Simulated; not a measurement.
# Cl6ThCs2, r2SCAN: a self-consistent calculation at fixed positions

Program: an electronic-structure code (development build), plane waves with its own PAW datasets. The cell is a crystal's, with a point defect. It was generated, and needn't be a real material.

## Input

Lengths are in Å, energies in eV and positions fractional. Keys for the starting density, mixing and convergence are left out.

```yaml
crystal:
  lattice:
    - [7.670957, -0.018837, 0.046426]
    - [-3.851791, 6.731012, -0.054361]
    - [0.036816, -0.028522, 6.100122]
  atoms:
    - { symbol: Cl, position: [0.997176, 0.007913, 0.981965] }
    - { symbol: Cl, position: [0.191658, 0.847007, 0.266524] }
    - { symbol: Cl, position: [0.184662, 0.348115, 0.241207] }
    - { symbol: Cl, position: [0.638621, 0.80333, 0.271139] }
    - { symbol: Cl, position: [0.812433, 0.184456, 0.717241] }
    - { symbol: Th, position: [0.334763, 0.178802, 0.730974] }
    - { symbol: Cl, position: [0.816908, 0.619789, 0.734525] }
    - { symbol: Cs, position: [0.334133, 0.673738, 0.753482] }
    - { symbol: Cs, position: [0.68072, 0.34492, 0.252943] }
kpoints:
  mp_grid: { grid: [3, 3, 3], shift: [0.0, 0.0, 0.5] }
magnetization:
  spin_polarized: false
scf:
  occupations: { method: gaussian, width: 0.0209 }
  lower_state_search: "off"
hamiltonian:
  pseudopotentials: { kind: paw }
  xc: r2scan
basis:
  ecutwfc: 500
```

## Result

- Free energy: -31127.8590 eV per cell, -3458.6510 eV per atom (its zero depends on the PAW datasets)
- Energy extrapolated to zero smearing: -31127.8586 eV per cell
- Valence electrons: 72
- k-points at the start of the run: 14
- Spin: not polarised

Electrons near each atom are the smooth valence density's integral over a sphere (radii in Å: Cl 1.28, Th 1.40, Cs 1.40). The spheres may overlap, only waves up to 11 Å⁻¹ are summed, and the values aren't ionic charges.

| Atom | Electrons |
|---|---|
| Cl 1 | 6.13 |
| Cl 2 | 6.11 |
| Cl 3 | 6.12 |
| Cl 4 | 6.16 |
| Cl 5 | 6.12 |
| Th 6 | 8.27 |
| Cl 7 | 6.12 |
| Cs 8 | 6.66 |
| Cs 9 | 6.66 |

Long-wave Fourier components of the smooth valence density, as its integral over the cell times exp(-iG·r), in electrons:

| h k l | d, Å | Re | Im |
|---|---|---|---|
| 0 1 0 | 6.721 | 2.90 | -3.11 |
| 1 -1 0 | 6.676 | 4.50 | -2.63 |
| 1 0 0 | 6.649 | 0.96 | -2.16 |
| 0 0 1 | 6.100 | 1.94 | 2.57 |
| 0 1 -1 | 4.538 | 0.89 | -0.60 |
| 1 -1 1 | 4.537 | 7.91 | 0.68 |
| 1 0 1 | 4.508 | 4.77 | -0.70 |
| 0 1 1 | 4.496 | 7.16 | 0.28 |
| 1 0 -1 | 4.481 | 5.85 | -1.93 |
| 1 -1 -1 | 4.470 | 2.94 | 1.21 |
| 1 -2 0 | 3.877 | 5.89 | 1.15 |
| 1 1 0 | 3.861 | 3.86 | -4.47 |
| 2 -1 0 | 3.835 | 3.64 | -2.97 |
| 0 2 0 | 3.361 | -10.8 | -0.65 |

This state isn't known to be the ground state.
